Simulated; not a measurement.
# Pd4AgSe, PBE: a self-consistent calculation at fixed positions

Program: an electronic-structure code (development build), plane waves with its own PAW datasets. The cell is a crystal's, with a point defect. It was generated, and needn't be a real material.

## Input

Lengths are in Å, energies in eV and positions fractional. Keys for the starting density, mixing and convergence are left out.

```yaml
crystal:
  lattice:
    - [4.004914, -0.01229, 0.029039]
    - [-0.01229, 4.03735, 0.014138]
    - [0.051004, 0.024832, 7.04892]
  atoms:
    - { symbol: Pd, position: [0.507963, 0.022011, 0.70531] }
    - { symbol: Pd, position: [0.04781, 0.492486, 0.725301] }
    - { symbol: Pd, position: [0.488414, 0.984077, 0.259174] }
    - { symbol: Pd, position: [0.029662, 0.47262, 0.253849] }
    - { symbol: Ag, position: [0.482872, 0.483326, 0.97574] }
    - { symbol: Se, position: [0.020614, 0.989996, 0.48587] }
kpoints:
  mp_grid: { grid: [5, 5, 3], shift: [0.0, 0.5, 0.5] }
magnetization:
  spin_polarized: false
scf:
  occupations: { method: fermi_dirac }
  lower_state_search: "off"
hamiltonian:
  pseudopotentials: { kind: paw }
  xc: pbe
basis:
  ecutwfc: 420
```

## Result

- Free energy: -40950.1831 eV per cell, -6825.0305 eV per atom (its zero depends on the PAW datasets)
- Energy extrapolated to zero smearing: -40950.1270 eV per cell
- Valence electrons: 107
- k-points at the start of the run: 38
- Spin: not polarised

Electrons near each atom are the smooth valence density's integral over a sphere (radii in Å: Pd 1.40, Ag 1.40, Se 1.40). The spheres may overlap, only waves up to 11 Å⁻¹ are summed, and the values aren't ionic charges.

| Atom | Electrons |
|---|---|
| Pd 1 | 17.29 |
| Pd 2 | 17.28 |
| Pd 3 | 17.25 |
| Pd 4 | 17.24 |
| Ag 5 | 18.17 |
| Se 6 | 15.21 |

Long-wave Fourier components of the smooth valence density, as its integral over the cell times exp(-iG·r), in electrons:

| h k l | d, Å | Re | Im |
|---|---|---|---|
| 0 0 1 | 7.048 | -5.75 | 0.55 |
| 0 1 0 | 4.037 | -2.36 | -4.38 |
| 1 0 0 | 4.005 | -3.24 | -10.3 |
| 0 0 2 | 3.524 | -24.3 | -2.46 |
| 0 1 1 | 3.514 | -25.7 | -5.33 |
| 1 0 1 | 3.504 | -23.3 | -2.61 |
| 0 1 -1 | 3.493 | -29.0 | 2.10 |
| 1 0 -1 | 3.460 | -22.9 | 3.70 |
| 1 -1 0 | 2.852 | -20.8 | 5.07 |
| 1 1 0 | 2.834 | -21.5 | 4.95 |
| 1 0 2 | 2.665 | -1.62 | 2.95 |
| 0 1 2 | 2.664 | -0.64 | -1.36 |
| 1 -1 1 | 2.649 | 8.03 | 2.89 |
| 0 1 -2 | 2.646 | 0.80 | 5.20 |

This state isn't known to be the ground state.
